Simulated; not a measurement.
# TiRbCsF6, r2SCAN +U: a self-consistent calculation at fixed positions

Program: an electronic-structure code (development build), plane waves with its own PAW datasets. The cell is a crystal's, with a point defect. It was generated, and needn't be a real material.

## Input

Lengths are in Å, energies in eV and positions fractional. Keys for the starting density, mixing and convergence are left out.

```yaml
crystal:
  lattice:
    - [6.177175, -0.032344, -0.05576]
    - [-3.116599, 5.394801, 0.032393]
    - [-0.04491, 0.004197, 5.085241]
  atoms:
    - { symbol: Ti, position: [0.995984, 0.980897, 0.999884] }
    - { symbol: Rb, position: [0.63605, 0.315661, 0.309778] }
    - { symbol: Cs, position: [0.308395, 0.656178, 0.680781] }
    - { symbol: F, position: [0.171755, 0.869714, 0.219823] }
    - { symbol: F, position: [0.155952, 0.299315, 0.202574] }
    - { symbol: F, position: [0.699988, 0.833942, 0.195791] }
    - { symbol: F, position: [0.855534, 0.134689, 0.801484] }
    - { symbol: F, position: [0.286022, 0.141423, 0.781044] }
    - { symbol: F, position: [0.844192, 0.712361, 0.80966] }
kpoints:
  mp_grid: { grid: [4, 4, 4], shift: [0.0, 0.5, 0.5] }
magnetization:
  spin_polarized: false
scf:
  occupations: { method: fermi_dirac, width: 0.0447 }
hamiltonian:
  pseudopotentials: { kind: paw }
  xc: r2scan
  hubbard:
    projectors: all-electron-ortho-atomic
    sites:
      - { species: Ti, l: d, u_eff: 6.75 }
      - { species: F, l: p, u_eff: 0.0 }
    v: [{ species: [Ti, F], l: [d, p], v: 0.67, r_cut: 2.089 }]
basis:
  ecutwfc: 500
```

## Result

- Free energy: -16336.6390 eV per cell, -1815.1821 eV per atom (its zero depends on the PAW datasets)
- Energy extrapolated to zero smearing: -16336.6390 eV per cell
- Valence electrons: 72
- k-points at the start of the run: 32
- Spin: not polarised

Electrons near each atom are the smooth valence density's integral over a sphere (radii in Å: Ti 1.40, Rb 1.40, Cs 1.40, F 0.96). The spheres may overlap, only waves up to 11 Å⁻¹ are summed, and the values aren't ionic charges.

| Atom | Electrons |
|---|---|
| Ti 1 | 12.31 |
| Rb 2 | 7.44 |
| Cs 3 | 6.69 |
| F 4 | 6.76 |
| F 5 | 6.74 |
| F 6 | 6.76 |
| F 7 | 6.76 |
| F 8 | 6.75 |
| F 9 | 6.81 |

Long-wave Fourier components of the smooth valence density, as its integral over the cell times exp(-iG·r), in electrons:

| h k l | d, Å | Re | Im |
|---|---|---|---|
| 1 -1 0 | 5.380 | 16.8 | -1.60 |
| 0 1 0 | 5.378 | 16.2 | 0.58 |
| 1 0 0 | 5.332 | 13.9 | -1.27 |
| 0 0 1 | 5.085 | 15.5 | -0.93 |
| 1 -1 -1 | 3.726 | 15.0 | -0.07 |
| 1 0 -1 | 3.707 | 13.7 | -0.79 |
| 0 1 1 | 3.698 | 12.0 | 2.83 |
| 0 1 -1 | 3.692 | 12.8 | 0.98 |
| 1 -1 1 | 3.666 | 12.5 | 1.46 |
| 1 0 1 | 3.653 | 12.0 | 4.91 |
| 1 -2 0 | 3.115 | 5.55 | -2.98 |
| 2 -1 0 | 3.088 | 4.69 | 3.43 |
| 1 1 0 | 3.087 | 4.06 | 1.02 |
| 2 -2 0 | 2.690 | -9.23 | 0.70 |

This state isn't known to be the ground state.
